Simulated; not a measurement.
# P2Cd2F8, revPBE: a self-consistent calculation at fixed positions

Program: an electronic-structure code (development build), plane waves with its own PAW datasets. The cell is a known structure type with other elements put in, then strained and with its atoms displaced. It was generated, and needn't be a real material.

## Input

Lengths are in Å, energies in eV and positions fractional. Keys for the starting density, mixing and convergence are left out.

```yaml
crystal:
  lattice:
    - [2.810693, 4.166773, -0.006067]
    - [2.809761, -4.166145, 0.002204]
    - [0.005063, 0.007301, -7.358076]
  atoms:
    - { symbol: P, position: [0.341684, 0.645723, 0.753623] }
    - { symbol: P, position: [0.664322, 0.369459, 0.276578] }
    - { symbol: Cd, position: [0.980306, 0.966915, 0.004598] }
    - { symbol: Cd, position: [0.01117, 0.000569, 0.490167] }
    - { symbol: F, position: [0.697223, 0.74621, 0.739366] }
    - { symbol: F, position: [0.287093, 0.24947, 0.240117] }
    - { symbol: F, position: [0.761052, 0.715034, 0.256802] }
    - { symbol: F, position: [0.250251, 0.297612, 0.762369] }
    - { symbol: F, position: [0.249462, 0.755794, 0.933886] }
    - { symbol: F, position: [0.763745, 0.25903, 0.437139] }
    - { symbol: F, position: [0.733681, 0.220036, 0.066524] }
    - { symbol: F, position: [0.286414, 0.755035, 0.560564] }
kpoints:
  mp_grid: { grid: [4, 4, 3], shift: [0.0, 0.0, 0.0] }
magnetization:
  spin_polarized: false
scf:
  occupations: { method: fermi_dirac }
  lower_state_search: "off"
hamiltonian:
  pseudopotentials: { kind: paw }
  xc: revpbe
basis:
  ecutwfc: 420
```

## Result

- Free energy: -24503.5375 eV per cell, -2041.9615 eV per atom (its zero depends on the PAW datasets)
- Energy extrapolated to zero smearing: -24503.4667 eV per cell
- Valence electrons: 106
- k-points at the start of the run: 26
- Spin: not polarised

Electrons near each atom are the smooth valence density's integral over a sphere (radii in Å: P 1.39, Cd 1.40, F 0.96). The spheres may overlap, only waves up to 11 Å⁻¹ are summed, and the values aren't ionic charges.

| Atom | Electrons |
|---|---|
| P 1 | 8.65 |
| P 2 | 8.09 |
| Cd 3 | 18.82 |
| Cd 4 | 18.84 |
| F 5 | 6.79 |
| F 6 | 6.75 |
| F 7 | 6.85 |
| F 8 | 6.81 |
| F 9 | 6.89 |
| F 10 | 6.95 |
| F 11 | 6.76 |
| F 12 | 6.86 |

Long-wave Fourier components of the smooth valence density, as its integral over the cell times exp(-iG·r), in electrons:

| h k l | d, Å | Re | Im |
|---|---|---|---|
| 0 0 1 | 7.358 | -0.47 | -1.77 |
| 1 0 0 | 4.660 | 25.4 | 0.83 |
| 0 1 0 | 4.659 | 26.9 | 3.65 |
| 1 -1 0 | 4.167 | 29.4 | -0.40 |
| 1 0 1 | 3.941 | 14.3 | -1.67 |
| 0 1 1 | 3.936 | -12.3 | 0.10 |
| 0 1 -1 | 3.936 | 14.7 | 4.10 |
| 1 0 -1 | 3.933 | -13.5 | 4.02 |
| 0 0 2 | 3.679 | 18.6 | 1.74 |
| 1 -1 1 | 3.629 | -10.7 | -2.35 |
| 1 -1 -1 | 3.623 | 10.9 | 0.73 |
| 1 0 2 | 2.891 | 30.0 | 3.35 |
| 0 1 2 | 2.887 | 31.7 | 1.82 |
| 0 1 -2 | 2.887 | 30.9 | 3.36 |

This state isn't known to be the ground state.
